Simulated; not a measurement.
# SmH2, PBE: a self-consistent calculation at fixed positions

Program: an electronic-structure code (development build), plane waves with its own PAW datasets. The cell matches entry 9009040 of the Crystallography Open Database, at 1.028 times its volume per atom.

## Input

Lengths are in Å, energies in eV and positions fractional. Keys for the starting density, mixing and convergence are left out.

```yaml
crystal:
  lattice:
    - [0.0, 2.712902, 2.712902]
    - [2.712902, 0.0, 2.712902]
    - [2.712902, 2.712902, 0.0]
  atoms:
    - { symbol: Sm, position: [0.0, 0.0, 0.0] }
    - { symbol: H, position: [0.25, 0.25, 0.25] }
    - { symbol: H, position: [0.75, 0.75, 0.75] }
kpoints:
  mp_grid: { grid: [6, 6, 6], shift: [0.0, 0.0, 0.0] }
magnetization:
  spin_polarized: false
scf:
  occupations: { method: fermi_dirac }
  lower_state_search: "off"
hamiltonian:
  pseudopotentials: { kind: paw }
  xc: pbe
basis:
  ecutwfc: 420
```

## Result

- Free energy: -8273.6063 eV per cell, -2757.8688 eV per atom (its zero depends on the PAW datasets)
- Energy extrapolated to zero smearing: -8273.2477 eV per cell
- Valence electrons: 18
- k-points at the start of the run: 16
- Spin: not polarised

Electrons near each atom are the smooth valence density's integral over a sphere (radii in Å: Sm 1.40, H 0.66). The spheres may overlap, only waves up to 11 Å⁻¹ are summed, and the values aren't ionic charges.

| Atom | Electrons |
|---|---|
| Sm 1 | 13.66 |
| H 2 | 0.67 |
| H 3 | 0.67 |

Long-wave Fourier components of the smooth valence density, as its integral over the cell times exp(-iG·r), in electrons:

| h k l | d, Å | Re | Im |
|---|---|---|---|
| 0 0 1 | 3.133 | 9.00 | 0.00 |
| 0 1 0 | 3.133 | 9.00 | 0.00 |
| 1 0 0 | 3.133 | 9.00 | 0.00 |
| 1 1 1 | 3.133 | 9.00 | 0.00 |
| 0 1 1 | 2.713 | 6.41 | 0.00 |
| 1 0 1 | 2.713 | 6.41 | 0.00 |
| 1 1 0 | 2.713 | 6.41 | 0.00 |
| 1 2 1 | 1.918 | 5.66 | 0.00 |
| 2 1 1 | 1.918 | 5.66 | 0.00 |
| 0 1 -1 | 1.918 | 5.66 | 0.00 |
| 1 0 -1 | 1.918 | 5.66 | 0.00 |
| 1 1 2 | 1.918 | 5.66 | 0.00 |
| 1 -1 0 | 1.918 | 5.66 | 0.00 |
| 0 1 2 | 1.636 | 3.33 | 0.00 |

This state isn't known to be the ground state.
